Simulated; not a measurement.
# N4H8MnCl2, PBE +U: a self-consistent calculation at fixed positions

Program: an electronic-structure code (development build), plane waves with its own PAW datasets. The cell is strained, with displaced atoms. It was generated, and needn't be a real material.

## Input

Lengths are in Å, energies in eV and positions fractional. Keys for the starting density, mixing and convergence are left out.

```yaml
crystal:
  lattice:
    - [4.431026, 3.984877, -0.011872]
    - [4.526276, -4.092852, -0.105924]
    - [1.184588, -0.062173, -4.149592]
  atoms:
    - { symbol: "N", position: [0.248306, 0.85474, 0.614348] }
    - { symbol: "N", position: [0.141162, 0.753266, 0.39866] }
    - { symbol: "N", position: [0.750512, 0.150481, 0.389727] }
    - { symbol: "N", position: [0.845836, 0.250778, 0.610953] }
    - { symbol: H, position: [0.332791, 0.979445, 0.481553] }
    - { symbol: H, position: [0.012837, 0.664271, 0.521607] }
    - { symbol: H, position: [0.672968, 0.004964, 0.514557] }
    - { symbol: H, position: [0.985077, 0.33174, 0.461887] }
    - { symbol: Mn, position: [0.996426, 0.983165, 0.994134], spin: 4.5 }
    - { symbol: Cl, position: [0.276003, 0.28132, 0.989203] }
    - { symbol: Cl, position: [0.697153, 0.708035, 0.003565] }
    - { symbol: H, position: [0.366785, 0.7239, 0.706438] }
    - { symbol: H, position: [0.2699, 0.624142, 0.301908] }
    - { symbol: H, position: [0.635867, 0.269471, 0.309787] }
    - { symbol: H, position: [0.717895, 0.373063, 0.709402] }
kpoints:
  mp_grid: { grid: [3, 3, 4], shift: [0.0, 0.0, 0.0] }
magnetization:
  spin_polarized: true
scf:
  occupations: { method: tetrahedron }
  lower_state_search: "off"
hamiltonian:
  pseudopotentials: { kind: paw }
  xc: pbe
  hubbard:
    projectors: all-electron-ortho-atomic
    sites: [{ species: Mn, l: d, u_eff: 6.46 }]
basis:
  ecutwfc: 420
```

## Result

- Free energy: -7724.4216 eV per cell, -514.9614 eV per atom (its zero depends on the PAW datasets)
- Valence electrons: 57
- k-points at the start of the run: 19
- Spin: collinear
- Total spin moment of the cell: about 5.0 μB

Electrons near each atom are the smooth valence density's integral over a sphere (radii in Å: N 1.02, H 0.66, Mn 1.40, Cl 1.28). The spheres may overlap, only waves up to 11 Å⁻¹ are summed, and the values aren't ionic charges. The spin moments are the program's own, from other spheres that don't overlap.

| Atom | Electrons | Spin moment, μB |
|---|---|---|
| N 1 | 5.44 | 0.00 |
| N 2 | 5.38 | 0.00 |
| N 3 | 5.48 | 0.01 |
| N 4 | 5.37 | 0.00 |
| H 5 | 1.07 | 0.00 |
| H 6 | 1.04 | 0.00 |
| H 7 | 0.95 | 0.00 |
| H 8 | 0.93 | 0.00 |
| Mn 9 | 13.95 | 4.30 |
| Cl 10 | 6.23 | 0.02 |
| Cl 11 | 6.23 | 0.02 |
| H 12 | 0.87 | 0.00 |
| H 13 | 0.77 | 0.00 |
| H 14 | 1.01 | 0.00 |
| H 15 | 0.81 | 0.00 |

Eigenvalues of the Hubbard occupation matrices (spin up; spin down):

- Mn 9 3d: 0.99 1.00 1.00 1.00 1.00; 0.01 0.01 0.01 0.07 0.09

Long-wave Fourier components of the smooth valence density, as its integral over the cell times exp(-iG·r), in electrons:

| h k l | d, Å | Re | Im |
|---|---|---|---|
| 0 1 0 | 5.929 | 15.4 | 1.21 |
| 1 0 0 | 5.832 | 15.3 | 0.30 |
| 1 1 0 | 4.290 | 17.4 | 0.62 |
| 0 0 1 | 4.133 | 5.90 | 0.88 |
| 1 -1 0 | 4.037 | 5.50 | -0.89 |
| 0 1 1 | 3.795 | 6.10 | 1.50 |
| 1 0 1 | 3.698 | 6.50 | 0.20 |
| 1 1 1 | 3.524 | 1.16 | 0.77 |
| 1 0 -1 | 3.120 | 4.05 | -0.26 |
| 0 1 -1 | 3.093 | 4.77 | 0.61 |
| 0 2 0 | 2.964 | -5.39 | 2.00 |
| 1 -1 -1 | 2.922 | 26.3 | -0.53 |
| 2 0 0 | 2.916 | -4.89 | -0.79 |
| 1 -1 1 | 2.855 | 26.2 | 0.16 |

This state isn't known to be the ground state.
